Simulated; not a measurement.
# O8Cd2Mo2, PBE: a self-consistent calculation at fixed positions

Program: an electronic-structure code (development build), plane waves with its own PAW datasets. The cell is disordered. It was generated, and needn't be a real material.

## Input

Lengths are in Å, energies in eV and positions fractional. Keys for the starting density, mixing and convergence are left out.

```yaml
crystal:
  lattice:
    - [4.982846, -0.571346, -0.57673]
    - [-0.887572, 5.58372, -0.283896]
    - [1.368764, -0.350935, 5.653203]
  atoms:
    - { symbol: O, position: [0.938089, 0.567284, 0.920033] }
    - { symbol: O, position: [0.505444, 0.93618, 0.341981] }
    - { symbol: O, position: [0.354278, 0.164238, 0.546777] }
    - { symbol: O, position: [0.507637, 0.327511, 0.817251] }
    - { symbol: O, position: [0.632914, 0.45784, 0.532701] }
    - { symbol: O, position: [0.764602, 0.781614, 0.45601] }
    - { symbol: O, position: [0.851661, 0.820211, 0.13872] }
    - { symbol: O, position: [0.612755, 0.529132, 0.230238] }
    - { symbol: Cd, position: [0.241966, 0.169426, 0.160095] }
    - { symbol: Cd, position: [0.427229, 0.724985, 0.955823] }
    - { symbol: Mo, position: [0.145916, 0.595958, 0.509514] }
    - { symbol: Mo, position: [0.893553, 0.126432, 0.765781] }
kpoints:
  mp_grid: { grid: [4, 4, 3], shift: [0.5, 0.5, 0.0] }
magnetization:
  spin_polarized: false
scf:
  occupations: { method: fermi_dirac }
  lower_state_search: "off"
hamiltonian:
  pseudopotentials: { kind: paw }
  xc: pbe
basis:
  ecutwfc: 420
```

## Result

- Free energy: -30927.9698 eV per cell, -2577.3308 eV per atom (its zero depends on the PAW datasets)
- Energy extrapolated to zero smearing: -30927.7579 eV per cell
- Valence electrons: 116
- k-points at the start of the run: 24
- Spin: not polarised

Electrons near each atom are the smooth valence density's integral over a sphere (radii in Å: O 0.95, Cd 1.40, Mo 1.40). The spheres may overlap, only waves up to 11 Å⁻¹ are summed, and the values aren't ionic charges.

| Atom | Electrons |
|---|---|
| O 1 | 5.37 |
| O 2 | 5.37 |
| O 3 | 5.35 |
| O 4 | 5.39 |
| O 5 | 5.32 |
| O 6 | 5.36 |
| O 7 | 5.35 |
| O 8 | 5.38 |
| Cd 9 | 18.68 |
| Cd 10 | 18.65 |
| Mo 11 | 12.00 |
| Mo 12 | 12.02 |

Long-wave Fourier components of the smooth valence density, as its integral over the cell times exp(-iG·r), in electrons:

| h k l | d, Å | Re | Im |
|---|---|---|---|
| 0 0 1 | 5.740 | 8.47 | -3.24 |
| 0 1 0 | 5.428 | -2.56 | 4.96 |
| 1 0 0 | 4.852 | -12.0 | -10.9 |
| 0 1 -1 | 4.196 | 2.49 | 10.5 |
| 1 -1 0 | 4.164 | 13.7 | 2.78 |
| 1 0 1 | 3.891 | -15.7 | -1.76 |
| 0 1 1 | 3.733 | 6.72 | -2.27 |
| 1 -1 1 | 3.682 | -4.98 | -6.98 |
| 1 0 -1 | 3.545 | 3.20 | -11.2 |
| 1 1 0 | 3.242 | -6.99 | -9.63 |
| 1 -1 -1 | 3.127 | 16.9 | 23.7 |
| 0 0 2 | 2.870 | 9.34 | -0.74 |
| 1 1 -1 | 2.831 | 11.9 | -36.9 |
| 1 1 1 | 2.815 | -1.54 | 4.82 |

This state isn't known to be the ground state.
